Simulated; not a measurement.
# Sn4Zn4Ba2, r2SCAN: a self-consistent calculation at fixed positions

Program: an electronic-structure code (development build), plane waves with its own PAW datasets. The cell is strained, with displaced atoms. It was generated, and needn't be a real material.

## Input

Lengths are in Å, energies in eV and positions fractional. Keys for the starting density, mixing and convergence are left out.

```yaml
crystal:
  lattice:
    - [4.758246, -0.033909, 0.044112]
    - [-0.033909, 4.803106, 0.06312]
    - [0.106566, 0.152485, 11.469981]
  atoms:
    - { symbol: Sn, position: [0.017894, 0.536794, 0.86968] }
    - { symbol: Sn, position: [0.507027, 0.990605, 0.138619] }
    - { symbol: Zn, position: [0.982454, 0.505123, 0.613357] }
    - { symbol: Zn, position: [0.505889, 0.992151, 0.384724] }
    - { symbol: Ba, position: [0.007095, 0.508068, 0.25153] }
    - { symbol: Ba, position: [0.472478, 0.996451, 0.752574] }
    - { symbol: Sn, position: [0.008015, 0.993271, 0.498345] }
    - { symbol: Sn, position: [0.519951, 0.481614, 0.503323] }
    - { symbol: Zn, position: [0.002195, 0.017485, 0.003491] }
    - { symbol: Zn, position: [0.514416, 0.498001, 0.991679] }
kpoints:
  mp_grid: { grid: [4, 4, 2], shift: [0.0, 0.0, 0.0] }
magnetization:
  spin_polarized: false
scf:
  occupations: { method: fermi_dirac, width: 0.1314 }
  lower_state_search: "off"
hamiltonian:
  pseudopotentials: { kind: paw }
  xc: r2scan
basis:
  ecutwfc: 500
```

## Result

- Free energy: -49390.4230 eV per cell, -4939.0423 eV per atom (its zero depends on the PAW datasets)
- Energy extrapolated to zero smearing: -49390.3609 eV per cell
- Valence electrons: 124
- k-points at the start of the run: 20
- Spin: not polarised

Electrons near each atom are the smooth valence density's integral over a sphere (radii in Å: Sn 1.40, Zn 1.40, Ba 1.40). The spheres may overlap, only waves up to 11 Å⁻¹ are summed, and the values aren't ionic charges.

| Atom | Electrons |
|---|---|
| Sn 1 | 12.30 |
| Sn 2 | 12.27 |
| Zn 3 | 11.31 |
| Zn 4 | 11.30 |
| Ba 5 | 7.38 |
| Ba 6 | 7.38 |
| Sn 7 | 12.34 |
| Sn 8 | 12.34 |
| Zn 9 | 11.09 |
| Zn 10 | 11.10 |

Long-wave Fourier components of the smooth valence density, as its integral over the cell times exp(-iG·r), in electrons:

| h k l | d, Å | Re | Im |
|---|---|---|---|
| 0 0 1 | 11.466 | -3.18 | -0.08 |
| 0 0 2 | 5.733 | 30.8 | 0.94 |
| 0 1 0 | 4.801 | 0.27 | 2.45 |
| 1 0 0 | 4.757 | 0.09 | 1.01 |
| 0 1 1 | 4.471 | -1.13 | -17.5 |
| 1 0 1 | 4.424 | 1.60 | 14.9 |
| 0 1 -1 | 4.387 | 0.90 | 19.5 |
| 1 0 -1 | 4.365 | -1.24 | -18.3 |
| 0 0 3 | 3.822 | -6.39 | 2.61 |
| 0 1 2 | 3.730 | -3.10 | -3.37 |
| 1 0 2 | 3.695 | 3.46 | 2.30 |
| 0 1 -2 | 3.634 | 0.72 | -1.41 |
| 1 0 -2 | 3.627 | -0.86 | 3.04 |
| 1 -1 0 | 3.404 | -8.33 | -4.38 |

This state isn't known to be the ground state.
